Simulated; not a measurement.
# O8Co4Ca2, PBE +U: a self-consistent calculation at fixed positions

Program: an electronic-structure code (development build), plane waves with its own PAW datasets. The cell is a known structure type with other elements put in, at an estimated volume. It was generated, and needn't be a real material.

## Input

Lengths are in Å, energies in eV and positions fractional. Keys for the starting density, mixing and convergence are left out.

```yaml
crystal:
  lattice:
    - [5.42432225, 0.0, 0.0]
    - [0.0, 3.67352344, 0.0]
    - [-1.35690105, 0.0, 6.75381773]
  atoms:
    - { symbol: O, position: [0.6377, 0.25, 0.0746] }
    - { symbol: O, position: [0.3623, 0.75, 0.9254] }
    - { symbol: O, position: [0.1361, 0.25, 0.0713] }
    - { symbol: O, position: [0.8639, 0.75, 0.9287] }
    - { symbol: Co, position: [0.3434, 0.25, 0.8882] }
    - { symbol: Co, position: [0.6566, 0.75, 0.1118] }
    - { symbol: Ca, position: [0.7309, 0.25, 0.4273] }
    - { symbol: Ca, position: [0.2691, 0.75, 0.5727] }
    - { symbol: O, position: [0.5472, 0.25, 0.6968] }
    - { symbol: O, position: [0.4528, 0.75, 0.3032] }
    - { symbol: O, position: [0.0612, 0.25, 0.6934] }
    - { symbol: O, position: [0.9388, 0.75, 0.3066] }
    - { symbol: Co, position: [0.8454, 0.25, 0.871] }
    - { symbol: Co, position: [0.1546, 0.75, 0.129] }
kpoints:
  mp_grid: { grid: [4, 5, 3], shift: [0.5, 0.5, 0.0] }
magnetization:
  spin_polarized: true
scf:
  occupations: { method: fermi_dirac, width: 0.0155 }
hamiltonian:
  pseudopotentials: { kind: paw }
  xc: pbe
  hubbard:
    projectors: all-electron-ortho-atomic
    sites: [{ species: Co, l: d, u_eff: 2.22 }]
basis:
  ecutwfc: 420
```

## Result

- Free energy: -28674.5638 eV per cell, -2048.1831 eV per atom (its zero depends on the PAW datasets)
- Energy extrapolated to zero smearing: -28674.5638 eV per cell
- Valence electrons: 136
- k-points at the start of the run: 18
- Spin: collinear, with every site's spin moment under 0.01 μB

Electrons near each atom are the smooth valence density's integral over a sphere (radii in Å: O 0.95, Co 1.39, Ca 1.40). The spheres may overlap, only waves up to 11 Å⁻¹ are summed, and the values aren't ionic charges.

| Atom | Electrons |
|---|---|
| O 1 | 5.85 |
| O 2 | 5.85 |
| O 3 | 5.81 |
| O 4 | 5.81 |
| Co 5 | 18.74 |
| Co 6 | 18.74 |
| Ca 7 | 8.73 |
| Ca 8 | 8.73 |
| O 9 | 5.78 |
| O 10 | 5.78 |
| O 11 | 5.78 |
| O 12 | 5.78 |
| Co 13 | 18.36 |
| Co 14 | 18.36 |

Long-wave Fourier components of the smooth valence density, as its integral over the cell times exp(-iG·r), in electrons:

| h k l | d, Å | Re | Im |
|---|---|---|---|
| 0 0 1 | 6.754 | 43.0 | 0.00 |
| 1 0 0 | 5.318 | -1.84 | 0.00 |
| 1 0 -1 | 4.647 | -5.14 | 0.00 |
| 1 0 1 | 3.828 | 5.79 | 0.00 |
| 0 0 2 | 3.377 | 7.14 | 0.00 |
| 0 1 1 | 3.227 | 39.6 | 0.00 |
| 0 1 -1 | 3.227 | -39.6 | 0.00 |
| 1 0 -2 | 3.145 | 6.54 | 0.00 |
| 1 1 0 | 3.022 | 10.5 | 0.00 |
| 1 -1 0 | 3.022 | -10.5 | 0.00 |
| 1 1 -1 | 2.882 | -12.8 | 0.00 |
| 1 -1 -1 | 2.882 | 12.8 | 0.00 |
| 2 0 -1 | 2.659 | 17.6 | 0.00 |
| 2 0 0 | 2.659 | -16.9 | 0.00 |

This state isn't known to be the ground state.
